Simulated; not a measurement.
# Cl8Pb4, PBEsol: a self-consistent calculation at fixed positions

Program: an electronic-structure code (development build), plane waves with its own PAW datasets. The cell is a known structure type with other elements put in, at an estimated volume. It was generated, and needn't be a real material.

## Input

Lengths are in Å, energies in eV and positions fractional. Keys for the starting density, mixing and convergence are left out.

```yaml
crystal:
  lattice:
    - [7.70766, 0.0, 0.0]
    - [0.0, 9.124094, 0.0]
    - [0.0, 0.0, 4.525608]
  atoms:
    - { symbol: Cl, position: [0.8576, 0.0778, 0.25] }
    - { symbol: Cl, position: [0.1424, 0.9222, 0.75] }
    - { symbol: Cl, position: [0.3576, 0.4222, 0.25] }
    - { symbol: Cl, position: [0.6424, 0.5778, 0.75] }
    - { symbol: Cl, position: [0.4807, 0.8376, 0.25] }
    - { symbol: Cl, position: [0.5193, 0.1624, 0.75] }
    - { symbol: Cl, position: [0.9807, 0.6624, 0.25] }
    - { symbol: Cl, position: [0.0193, 0.3376, 0.75] }
    - { symbol: Pb, position: [0.2657, 0.0884, 0.25] }
    - { symbol: Pb, position: [0.7343, 0.9116, 0.75] }
    - { symbol: Pb, position: [0.7657, 0.4116, 0.25] }
    - { symbol: Pb, position: [0.2343, 0.5884, 0.75] }
kpoints:
  mp_grid: { grid: [3, 2, 4], shift: [0.0, 0.0, 0.5] }
magnetization:
  spin_polarized: false
scf:
  occupations: { method: fermi_dirac, width: 0.0209 }
  lower_state_search: "off"
hamiltonian:
  pseudopotentials: { kind: paw }
  xc: pbesol
basis:
  ecutwfc: 420
```

## Result

- Free energy: -55519.8380 eV per cell, -4626.6532 eV per atom (its zero depends on the PAW datasets)
- Energy extrapolated to zero smearing: -55519.8380 eV per cell
- Valence electrons: 112
- k-points at the start of the run: 8
- Spin: not polarised

Electrons near each atom are the smooth valence density's integral over a sphere (radii in Å: Cl 1.28, Pb 1.40). The spheres may overlap, only waves up to 11 Å⁻¹ are summed, and the values aren't ionic charges.

| Atom | Electrons |
|---|---|
| Cl 1 | 6.17 |
| Cl 2 | 6.17 |
| Cl 3 | 6.17 |
| Cl 4 | 6.17 |
| Cl 5 | 6.15 |
| Cl 6 | 6.15 |
| Cl 7 | 6.15 |
| Cl 8 | 6.15 |
| Pb 9 | 11.75 |
| Pb 10 | 11.75 |
| Pb 11 | 11.75 |
| Pb 12 | 11.75 |

Long-wave Fourier components of the smooth valence density, as its integral over the cell times exp(-iG·r), in electrons:

| h k l | d, Å | Re | Im |
|---|---|---|---|
| 1 1 0 | 5.888 | -3.04 | 0.00 |
| 1 -1 0 | 5.888 | -3.04 | 0.00 |
| 0 2 0 | 4.562 | 20.3 | 0.00 |
| 0 1 1 | 4.054 | -12.6 | 0.00 |
| 0 1 -1 | 4.054 | 12.6 | 0.00 |
| 1 2 0 | 3.926 | -18.8 | 0.00 |
| 1 -2 0 | 3.926 | 18.8 | 0.00 |
| 2 0 0 | 3.854 | -21.8 | 0.00 |
| 1 1 1 | 3.588 | -18.4 | 0.00 |
| 1 1 -1 | 3.588 | 18.4 | 0.00 |
| 1 -1 1 | 3.588 | -18.4 | 0.00 |
| 1 -1 -1 | 3.588 | 18.4 | 0.00 |
| 2 1 0 | 3.550 | 7.92 | 0.00 |
| 2 -1 0 | 3.550 | -7.92 | 0.00 |

This state isn't known to be the ground state.
